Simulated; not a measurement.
# PtCdN6C6, PBE: a self-consistent calculation at fixed positions

Program: an electronic-structure code (development build), plane waves with its own PAW datasets. The cell is strained, with displaced atoms. It was generated, and needn't be a real material.

## Input

Lengths are in Å, energies in eV and positions fractional. Keys for the starting density, mixing and convergence are left out.

```yaml
crystal:
  lattice:
    - [-0.0319132, 5.56129952, 5.47395171]
    - [5.4755499, 0.04773395, 5.39430456]
    - [5.50106609, 5.50716856, 0.02221775]
  atoms:
    - { symbol: Pt, position: [0.00256211, 0.02139061, 0.99071411] }
    - { symbol: Cd, position: [0.49684912, 0.5016854, 0.49949171] }
    - { symbol: "N", position: [0.71861315, 0.72345128, 0.28855046] }
    - { symbol: "N", position: [0.28701927, 0.28115803, 0.71142206] }
    - { symbol: "N", position: [0.28181953, 0.70299494, 0.72405985] }
    - { symbol: "N", position: [0.7240979, 0.29089023, 0.26824581] }
    - { symbol: "N", position: [0.71402327, 0.29323744, 0.70355405] }
    - { symbol: "N", position: [0.2858797, 0.71313068, 0.28004457] }
    - { symbol: C, position: [0.81959839, 0.81362579, 0.18002006] }
    - { symbol: C, position: [0.18680738, 0.18005153, 0.80570908] }
    - { symbol: C, position: [0.18255889, 0.81780148, 0.82155855] }
    - { symbol: C, position: [0.82798486, 0.175352, 0.18864472] }
    - { symbol: C, position: [0.8148353, 0.18378467, 0.80560262] }
    - { symbol: C, position: [0.18756552, 0.81737148, 0.17296905] }
kpoints:
  mp_grid: { grid: [3, 3, 3], shift: [0.5, 0.5, 0.5] }
magnetization:
  spin_polarized: false
scf:
  occupations: { method: cold, width: 0.0226 }
  lower_state_search: "off"
hamiltonian:
  pseudopotentials: { kind: paw }
  xc: pbe
basis:
  ecutwfc: 420
```

## Result

- Free energy: -24579.8266 eV per cell, -1755.7019 eV per atom (its zero depends on the PAW datasets)
- Energy extrapolated to zero smearing: -24579.8266 eV per cell
- Valence electrons: 92
- k-points at the start of the run: 14
- Spin: not polarised

Electrons near each atom are the smooth valence density's integral over a sphere (radii in Å: Pt 1.40, Cd 1.40, N 1.02, C 1.06). The spheres may overlap, only waves up to 11 Å⁻¹ are summed, and the values aren't ionic charges.

| Atom | Electrons |
|---|---|
| Pt 1 | 17.87 |
| Cd 2 | 18.56 |
| N 3 | 5.62 |
| N 4 | 5.49 |
| N 5 | 5.27 |
| N 6 | 5.50 |
| N 7 | 5.41 |
| N 8 | 5.37 |
| C 9 | 5.12 |
| C 10 | 5.12 |
| C 11 | 4.60 |
| C 12 | 5.07 |
| C 13 | 4.80 |
| C 14 | 4.77 |

Long-wave Fourier components of the smooth valence density, as its integral over the cell times exp(-iG·r), in electrons:

| h k l | d, Å | Re | Im |
|---|---|---|---|
| 1 0 0 | 6.390 | 0.68 | -0.68 |
| 1 1 1 | 6.341 | 0.61 | -1.59 |
| 0 0 1 | 6.306 | 0.36 | 0.91 |
| 0 1 0 | 6.267 | -0.22 | -1.82 |
| 1 0 1 | 5.510 | 51.1 | -0.02 |
| 0 1 1 | 5.504 | 51.0 | -0.61 |
| 1 1 0 | 5.422 | 50.4 | -2.15 |
| 2 1 1 | 3.901 | 19.7 | -1.42 |
| 1 -1 0 | 3.896 | 20.5 | 2.09 |
| 1 1 2 | 3.892 | 19.8 | -1.12 |
| 1 0 -1 | 3.883 | 19.7 | -0.82 |
| 1 2 1 | 3.842 | 19.7 | -2.60 |
| 0 1 -1 | 3.829 | 19.6 | -1.48 |
| 2 0 1 | 3.339 | -1.07 | -0.38 |

This state isn't known to be the ground state.
